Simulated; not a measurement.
# Re4N8, a composed functional: a self-consistent calculation at fixed positions

Program: an electronic-structure code (development build), plane waves with its own PAW datasets. The cell is a slab in vacuum. It was generated, and needn't be a real material.

## Input

Lengths are in Å, energies in eV and positions fractional. Keys for the starting density, mixing and convergence are left out.

```yaml
crystal:
  lattice:
    - [4.754615, 0.0, 0.0]
    - [-0.013078, -6.231321, 0.0]
    - [0.0, 0.0, 19.42910573]
  atoms:
    - { symbol: Re, position: [0.961194, 0.355086, 0.55916536] }
    - { symbol: Re, position: [0.260724, 0.846252, 0.43748797] }
    - { symbol: Re, position: [0.772, 0.659877, 0.43824466] }
    - { symbol: Re, position: [0.45976, 0.170075, 0.56251203] }
    - { symbol: "N", position: [0.837933, 0.04768, 0.53412549] }
    - { symbol: "N", position: [0.388755, 0.537206, 0.46597067] }
    - { symbol: "N", position: [0.879727, 0.969747, 0.46727195] }
    - { symbol: "N", position: [0.337007, 0.468072, 0.53329961] }
    - { symbol: "N", position: [0.800578, 0.648746, 0.54298286] }
    - { symbol: "N", position: [0.407427, 0.137978, 0.45596838] }
    - { symbol: "N", position: [0.911034, 0.366828, 0.45634583] }
    - { symbol: "N", position: [0.316977, 0.871996, 0.54322551] }
kpoints:
  mp_grid: { grid: [4, 3, 1], shift: [0.5, 0.5, 0.0] }
magnetization:
  spin_polarized: false
scf:
  occupations: { method: fermi_dirac, width: 0.0387 }
  lower_state_search: "off"
hamiltonian:
  pseudopotentials: { kind: paw }
  xc: { exchange: rpw86, correlation: lda }
efield:
  axis: 3
  dipole_correction: true
  amplitude: 0.238
basis:
  ecutwfc: 420
```

## Result

- Free energy: -47263.1685 eV per cell, -3938.5974 eV per atom (its zero depends on the PAW datasets)
- Energy extrapolated to zero smearing: -47263.1371 eV per cell
- Valence electrons: 100
- k-points at the start of the run: 6
- Spin: not polarised

Electrons near each atom are the smooth valence density's integral over a sphere (radii in Å: Re 1.40, N 1.02). The spheres may overlap, only waves up to 11 Å⁻¹ are summed, and the values aren't ionic charges.

| Atom | Electrons |
|---|---|
| Re 1 | 14.06 |
| Re 2 | 13.94 |
| Re 3 | 14.00 |
| Re 4 | 13.96 |
| N 5 | 5.17 |
| N 6 | 5.15 |
| N 7 | 5.15 |
| N 8 | 5.23 |
| N 9 | 4.73 |
| N 10 | 4.71 |
| N 11 | 4.78 |
| N 12 | 4.69 |

Long-wave Fourier components of the smooth valence density, as the integral over the cell of the density times exp(-iG·r), in electrons:

| h k l | d, Å | Re | Im |
|---|---|---|---|
| 0 0 1 | 19.429 | -93.1 | -0.31 |
| 0 0 2 | 9.715 | 74.1 | 0.44 |
| 0 0 3 | 6.476 | -47.9 | -0.33 |
| 0 1 0 | 6.231 | -0.96 | -0.20 |
| 0 1 1 | 5.934 | 13.6 | -0.22 |
| 0 1 -1 | 5.934 | -11.7 | 0.75 |
| 0 1 2 | 5.245 | -23.1 | 0.47 |
| 0 1 -2 | 5.245 | 21.4 | -1.27 |
| 0 0 4 | 4.857 | 20.3 | 0.04 |
| 1 0 0 | 4.755 | 0.34 | 0.06 |
| 1 0 1 | 4.618 | -0.43 | -0.64 |
| 1 0 -1 | 4.618 | -0.33 | 0.42 |
| 0 1 3 | 4.490 | 27.4 | -0.57 |
| 0 1 -3 | 4.490 | -25.9 | 1.64 |

This state isn't known to be the ground state.
